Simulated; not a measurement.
# Bi2O4Br2Ca2, r2SCAN: a self-consistent calculation at fixed positions

Program: an electronic-structure code (development build), plane waves with its own PAW datasets. The cell is a known structure type with other elements put in, at an estimated volume. It was generated, and needn't be a real material. It carries a charge of +1 e.

## Input

Lengths are in Å, energies in eV and positions fractional. Keys for the starting density, mixing and convergence are left out.

```yaml
crystal:
  lattice:
    - [5.646669, 0.0, 0.0]
    - [2.823335, -6.277852, 0.0]
    - [0.0, 0.0, -5.527619]
  atoms:
    - { symbol: Bi, position: [0.0796, 0.8408, 0.75] }
    - { symbol: Bi, position: [0.9204, 0.1592, 0.25] }
    - { symbol: O, position: [0.247, 0.0, 0.0] }
    - { symbol: O, position: [0.753, 0.0, 0.5] }
    - { symbol: O, position: [0.753, 0.0, 0.0] }
    - { symbol: O, position: [0.247, 0.0, 0.5] }
    - { symbol: Br, position: [0.7456, 0.5088, 0.75] }
    - { symbol: Br, position: [0.2544, 0.4912, 0.25] }
    - { symbol: Ca, position: [0.3943, 0.2114, 0.75] }
    - { symbol: Ca, position: [0.6057, 0.7886, 0.25] }
kpoints:
  mp_grid: { grid: [4, 3, 3], shift: [0.5, 0.0, 0.0] }
magnetization:
  spin_polarized: false
scf:
  occupations: { method: gaussian, width: 0.2082 }
  lower_state_search: "off"
hamiltonian:
  pseudopotentials: { kind: paw }
  xc: r2scan
total_charge: 1
basis:
  ecutwfc: 500
```

## Result

- Free energy: -36342.5496 eV per cell, -3634.2550 eV per atom (its zero depends on the PAW datasets)
- Energy extrapolated to zero smearing: -36342.5107 eV per cell
- Valence electrons: 87
- k-points at the start of the run: 12
- Spin: not polarised

Electrons near each atom are the smooth valence density's integral over a sphere (radii in Å: Bi 1.40, O 0.95, Br 1.40, Ca 1.40). The spheres may overlap, only waves up to 11 Å⁻¹ are summed, and the values aren't ionic charges.

| Atom | Electrons |
|---|---|
| Bi 1 | 12.70 |
| Bi 2 | 12.70 |
| O 3 | 5.66 |
| O 4 | 5.66 |
| O 5 | 5.66 |
| O 6 | 5.66 |
| Br 7 | 6.05 |
| Br 8 | 6.05 |
| Ca 9 | 8.38 |
| Ca 10 | 8.38 |

Long-wave Fourier components of the smooth valence density, as the integral over the cell of the density times exp(-iG·r), in electrons:

| h k l | d, Å | Re | Im |
|---|---|---|---|
| 0 1 0 | 6.278 | 28.8 | 0.00 |
| 1 0 0 | 5.150 | 8.01 | 0.00 |
| 1 1 0 | 5.150 | 8.01 | 0.00 |
| 0 1 1 | 4.149 | -4.14 | 0.00 |
| 0 1 -1 | 4.149 | 4.14 | 0.00 |
| 1 0 1 | 3.768 | 9.15 | 0.00 |
| 1 0 -1 | 3.768 | -9.15 | 0.00 |
| 1 1 1 | 3.768 | -9.15 | 0.00 |
| 1 1 -1 | 3.768 | 9.15 | 0.00 |
| 1 2 0 | 3.362 | 6.91 | 0.00 |
| 1 -1 0 | 3.362 | 6.91 | 0.00 |
| 0 2 0 | 3.139 | 7.61 | 0.00 |
| 1 2 1 | 2.873 | -30.1 | 0.00 |
| 1 2 -1 | 2.873 | 30.1 | 0.00 |

This state isn't known to be the ground state.
